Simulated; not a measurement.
# YbF3, r2SCAN: a self-consistent calculation at fixed positions

Program: an electronic-structure code (development build), plane waves with its own PAW datasets. The cell is a known structure type with other elements put in, at an estimated volume. It was generated, and needn't be a real material.

## Input

Lengths are in Å, energies in eV and positions fractional. Keys for the starting density, mixing and convergence are left out.

```yaml
crystal:
  lattice:
    - [3.725153, 0.0, 0.0]
    - [0.0, 3.725153, 0.0]
    - [0.0, 0.0, 3.725153]
  atoms:
    - { symbol: Yb, position: [0.0, 0.0, 0.0] }
    - { symbol: F, position: [0.0, 0.5, 0.5] }
    - { symbol: F, position: [0.5, 0.0, 0.5] }
    - { symbol: F, position: [0.5, 0.5, 0.0] }
kpoints:
  mp_grid: { grid: [5, 5, 5], shift: [0.0, 0.0, 0.0] }
magnetization:
  spin_polarized: false
scf:
  occupations: { method: fermi_dirac }
  lower_state_search: "off"
hamiltonian:
  pseudopotentials: { kind: paw }
  xc: r2scan
basis:
  ecutwfc: 500
```

## Result

- Free energy: -16239.7865 eV per cell, -4059.9466 eV per atom (its zero depends on the PAW datasets)
- Energy extrapolated to zero smearing: -16239.6307 eV per cell
- Valence electrons: 45
- k-points at the start of the run: 10
- Spin: not polarised

Electrons near each atom are the smooth valence density's integral over a sphere (radii in Å: Yb 1.40, F 0.96). The spheres may overlap, only waves up to 11 Å⁻¹ are summed, and the values aren't ionic charges.

| Atom | Electrons |
|---|---|
| Yb 1 | 21.54 |
| F 2 | 6.67 |
| F 3 | 6.67 |
| F 4 | 6.67 |

Long-wave Fourier components of the smooth valence density, as the integral over the cell of the density times exp(-iG·r), in electrons:

| h k l | d, Å | Re | Im |
|---|---|---|---|
| 0 0 1 | 3.725 | 12.0 | 0.00 |
| 0 1 0 | 3.725 | 12.0 | 0.00 |
| 1 0 0 | 3.725 | 12.0 | 0.00 |
| 0 1 1 | 2.634 | 9.97 | 0.00 |
| 0 1 -1 | 2.634 | 9.97 | 0.00 |
| 1 0 1 | 2.634 | 9.97 | 0.00 |
| 1 0 -1 | 2.634 | 9.97 | 0.00 |
| 1 1 0 | 2.634 | 9.97 | 0.00 |
| 1 -1 0 | 2.634 | 9.97 | 0.00 |
| 1 1 1 | 2.151 | 25.7 | 0.00 |
| 1 1 -1 | 2.151 | 25.7 | 0.00 |
| 1 -1 1 | 2.151 | 25.7 | 0.00 |
| 1 -1 -1 | 2.151 | 25.7 | 0.00 |
| 0 0 2 | 1.863 | 21.9 | 0.00 |

This state isn't known to be the ground state.
